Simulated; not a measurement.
# Cd8P6K2, a composed functional: a self-consistent calculation at fixed positions

Program: an electronic-structure code (development build), plane waves with its own PAW datasets. The cell is a slab in vacuum. It was generated, and needn't be a real material.

## Input

Lengths are in Å, energies in eV and positions fractional. Keys for the starting density, mixing and convergence are left out.

```yaml
crystal:
  lattice:
    - [4.368835, 0.0, 0.0]
    - [2.376993, -11.972356, 0.0]
    - [0.0, 0.0, 24.4990554]
  atoms:
    - { symbol: Cd, position: [0.749403, 0.259692, 0.39620894] }
    - { symbol: Cd, position: [0.256499, 0.235262, 0.55623833] }
    - { symbol: Cd, position: [0.990871, 0.724938, 0.36790392] }
    - { symbol: Cd, position: [0.510367, 0.70568, 0.52550215] }
    - { symbol: Cd, position: [0.43567, 0.89332, 0.43263369] }
    - { symbol: Cd, position: [0.962516, 0.86302, 0.58977162] }
    - { symbol: Cd, position: [0.848046, 0.071394, 0.49282497] }
    - { symbol: Cd, position: [0.349914, 0.048525, 0.65304785] }
    - { symbol: P, position: [0.535183, 0.673204, 0.42052402] }
    - { symbol: P, position: [0.052363, 0.647703, 0.5753618] }
    - { symbol: P, position: [0.197575, 0.317931, 0.34695215] }
    - { symbol: P, position: [0.729245, 0.294615, 0.50381512] }
    - { symbol: P, position: [0.871267, 0.993334, 0.38156083] }
    - { symbol: P, position: [0.392374, 0.970864, 0.54047138] }
    - { symbol: K, position: [0.133757, 0.480129, 0.46159046] }
    - { symbol: K, position: [0.652171, 0.461554, 0.62124646] }
kpoints:
  mp_grid: { grid: [4, 2, 1], shift: [0.5, 0.0, 0.0] }
magnetization:
  spin_polarized: false
scf:
  occupations: { method: fermi_dirac }
  lower_state_search: "off"
hamiltonian:
  pseudopotentials: { kind: paw }
  xc: { exchange: r2scan, correlation: pbe }
efield:
  axis: 3
  dipole_correction: true
  amplitude: -0.134
basis:
  ecutwfc: 500
```

## Result

- Free energy: -73779.6978 eV per cell, -4611.2311 eV per atom (its zero depends on the PAW datasets)
- Energy extrapolated to zero smearing: -73779.5761 eV per cell
- Valence electrons: 208
- k-points at the start of the run: 4
- Spin: not polarised

Electrons near each atom are the smooth valence density's integral over a sphere (radii in Å: Cd 1.40, P 1.39, K 1.40). The spheres may overlap, only waves up to 11 Å⁻¹ are summed, and the values aren't ionic charges.

| Atom | Electrons |
|---|---|
| Cd 1 | 18.69 |
| Cd 2 | 18.64 |
| Cd 3 | 18.58 |
| Cd 4 | 18.73 |
| Cd 5 | 18.66 |
| Cd 6 | 18.61 |
| Cd 7 | 18.63 |
| Cd 8 | 18.57 |
| P 9 | 4.44 |
| P 10 | 4.41 |
| P 11 | 4.10 |
| P 12 | 4.42 |
| P 13 | 4.09 |
| P 14 | 4.40 |
| K 15 | 7.85 |
| K 16 | 7.81 |

Long-wave Fourier components of the smooth valence density, as its integral over the cell times exp(-iG·r), in electrons:

| h k l | d, Å | Re | Im |
|---|---|---|---|
| 0 0 1 | 24.499 | -173 | -0.97 |
| 0 0 2 | 12.249 | 91.5 | 2.03 |
| 0 1 0 | 11.972 | 40.5 | 8.65 |
| 0 1 1 | 10.757 | -27.4 | 5.26 |
| 0 1 -1 | 10.757 | -38.0 | -21.3 |
| 0 1 2 | 8.562 | 10.1 | -8.46 |
| 0 1 -2 | 8.562 | 20.5 | 19.0 |
| 0 0 3 | 8.166 | -10.1 | -1.22 |
| 0 1 3 | 6.746 | -1.38 | 1.12 |
| 0 1 -3 | 6.746 | 0.00 | -0.64 |
| 0 0 4 | 6.125 | -32.4 | -4.16 |
| 0 2 0 | 5.986 | -28.0 | -0.50 |
| 0 2 1 | 5.815 | 31.5 | 26.5 |
| 0 2 -1 | 5.815 | 19.2 | -26.1 |

This state isn't known to be the ground state.
